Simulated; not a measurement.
# TeS2Tm2, PBE +U with spin-orbit coupling: a self-consistent calculation at fixed positions

Program: an electronic-structure code (development build), plane waves with its own PAW datasets. The cell is a known structure type with other elements put in, at an estimated volume. It was generated, and needn't be a real material.

## Input

Lengths are in Å, energies in eV and positions fractional. Keys for the starting density, mixing and convergence are left out.

```yaml
crystal:
  lattice:
    - [0.0, 4.166464, 0.0]
    - [4.166464, 0.0, 0.0]
    - [2.083232, 2.083232, -6.586756]
  atoms:
    - { symbol: Te, position: [0.0, 0.0, 0.0] }
    - { symbol: S, position: [0.25, 0.75, 0.5] }
    - { symbol: S, position: [0.75, 0.25, 0.5] }
    - { symbol: Tm, position: [0.33894, 0.33894, 0.32212], spin: 2, spin_axis: [0.28871, 0.28871, -0.91285] }
    - { symbol: Tm, position: [0.66106, 0.66106, 0.67788], spin: -2, spin_axis: [0.28871, 0.28871, -0.91285] }
kpoints:
  mp_grid: { grid: [5, 5, 3], shift: [0.0, 0.0, 0.5] }
magnetization:
  noncollinear: true
  spin_orbit: true
scf:
  occupations: { method: fermi_dirac }
hamiltonian:
  pseudopotentials: { kind: paw_fr }
  xc: pbe
  hubbard:
    projectors: all-electron-ortho-atomic
    sites: [{ species: Tm, l: f, u_eff: 2.32 }]
basis:
  ecutwfc: 420
```

## Result

- Free energy: -34644.2312 eV per cell, -6928.8462 eV per atom (its zero depends on the PAW datasets)
- Energy extrapolated to zero smearing: -34644.1662 eV per cell
- Valence electrons: 74
- k-points at the start of the run: 40
- Spin: spinor wavefunctions
- Total spin moment of the cell: about (0.0, 0.0, 0.0) μB

Electrons near each atom are the smooth valence density's integral over a sphere (radii in Å: Te 1.40, S 1.32, Tm 1.40). The spheres may overlap, only waves up to 11 Å⁻¹ are summed, and the values aren't ionic charges. The spin moments are the program's own, under a smooth weight round each atom that overlaps its neighbours', so an atom can show some of a neighbour's spin and they needn't add up to the total.

| Atom | Electrons | Spin moment (x, y, z), μB |
|---|---|---|
| Te 1 | 14.04 | 0.00, 0.00, 0.00 |
| S 2 | 5.91 | 0.00, 0.00, 0.00 |
| S 3 | 5.91 | 0.00, 0.00, 0.00 |
| Tm 4 | 21.27 | 0.38, 0.38, -0.93 |
| Tm 5 | 21.27 | -0.38, -0.38, 0.93 |

Eigenvalues of the Hubbard occupation matrices (spin and orbital together):

- Tm 4 4f: 0.03 0.29 1.00 1.00 1.00 1.00 1.00 1.00 1.00 1.00 1.00 1.00 1.00 1.00
- Tm 5 4f: 0.03 0.29 1.00 1.00 1.00 1.00 1.00 1.00 1.00 1.00 1.00 1.00 1.00 1.00

Long-wave Fourier components of the smooth valence density, as its integral over the cell times exp(-iG·r), in electrons:

| h k l | d, Å | Re | Im |
|---|---|---|---|
| 0 0 1 | 6.587 | -14.4 | 0.00 |
| 0 1 0 | 3.973 | -7.40 | 0.00 |
| 0 1 1 | 3.973 | -7.40 | 0.00 |
| 1 0 0 | 3.973 | -7.40 | 0.00 |
| 1 0 1 | 3.973 | -7.40 | 0.00 |
| 0 0 2 | 3.293 | -3.89 | 0.00 |
| 0 1 2 | 3.022 | 40.9 | 0.00 |
| 0 1 -1 | 3.022 | 40.8 | 0.00 |
| 1 0 2 | 3.022 | 40.9 | 0.00 |
| 1 0 -1 | 3.022 | 40.8 | 0.00 |
| 1 1 1 | 2.946 | 34.9 | 0.00 |
| 1 -1 0 | 2.946 | 34.9 | 0.00 |
| 0 1 3 | 2.227 | -1.96 | 0.00 |
| 0 1 -2 | 2.227 | -1.96 | 0.00 |

This state isn't known to be the ground state. An open f shell has many self-consistent states, and a run often ends in a higher one.
